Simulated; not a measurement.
# Cd2Ge2Au2, PBE: a self-consistent calculation at fixed positions

Program: an electronic-structure code (development build), plane waves with its own PAW datasets. The cell is a known structure type with other elements put in, then strained and with its atoms displaced. It was generated, and needn't be a real material.

## Input

Lengths are in Å, energies in eV and positions fractional. Keys for the starting density, mixing and convergence are left out.

```yaml
crystal:
  lattice:
    - [2.109285, 3.653212, 0.005888]
    - [-2.22595, 3.720569, -0.056919]
    - [0.102522, -0.048092, 6.990753]
  atoms:
    - { symbol: Cd, position: [0.031611, 0.892489, 0.017501] }
    - { symbol: Cd, position: [0.01116, 0.017319, 0.555784] }
    - { symbol: Ge, position: [0.697075, 0.615967, 0.832842] }
    - { symbol: Ge, position: [0.357287, 0.294418, 0.304972] }
    - { symbol: Au, position: [0.687231, 0.665596, 0.204856] }
    - { symbol: Au, position: [0.416806, 0.317704, 0.719403] }
kpoints:
  mp_grid: { grid: [5, 5, 3], shift: [0.0, 0.5, 0.0] }
magnetization:
  spin_polarized: false
scf:
  occupations: { method: fermi_dirac }
  lower_state_search: "off"
hamiltonian:
  pseudopotentials: { kind: paw }
  xc: pbe
basis:
  ecutwfc: 420
```

## Result

- Free energy: -51395.6008 eV per cell, -8565.9335 eV per atom (its zero depends on the PAW datasets)
- Energy extrapolated to zero smearing: -51395.5613 eV per cell
- Valence electrons: 106
- k-points at the start of the run: 38
- Spin: not polarised

Electrons near each atom are the smooth valence density's integral over a sphere (radii in Å: Cd 1.40, Ge 1.40, Au 1.40). The spheres may overlap, only waves up to 11 Å⁻¹ are summed, and the values aren't ionic charges.

| Atom | Electrons |
|---|---|
| Cd 1 | 18.97 |
| Cd 2 | 18.87 |
| Ge 3 | 13.29 |
| Ge 4 | 12.98 |
| Au 5 | 18.14 |
| Au 6 | 18.14 |

Long-wave Fourier components of the smooth valence density, as its integral over the cell times exp(-iG·r), in electrons:

| h k l | d, Å | Re | Im |
|---|---|---|---|
| 0 0 1 | 6.988 | 4.56 | 3.71 |
| 0 1 0 | 3.787 | 3.40 | 4.07 |
| 1 1 0 | 3.685 | 8.45 | 5.79 |
| 1 0 0 | 3.685 | 2.66 | 3.54 |
| 0 0 2 | 3.494 | -11.0 | -9.08 |
| 0 1 -1 | 3.375 | -14.4 | 21.8 |
| 0 1 1 | 3.286 | 2.35 | 22.9 |
| 1 0 1 | 3.284 | 3.35 | 10.4 |
| 1 1 -1 | 3.278 | 2.03 | -15.4 |
| 1 1 1 | 3.242 | -6.83 | 7.82 |
| 1 0 -1 | 3.236 | 0.23 | 9.59 |
| 0 1 -2 | 2.610 | 29.4 | 23.9 |
| 1 0 2 | 2.559 | 36.6 | -15.8 |
| 1 1 -2 | 2.552 | 29.0 | 12.2 |

This state isn't known to be the ground state.
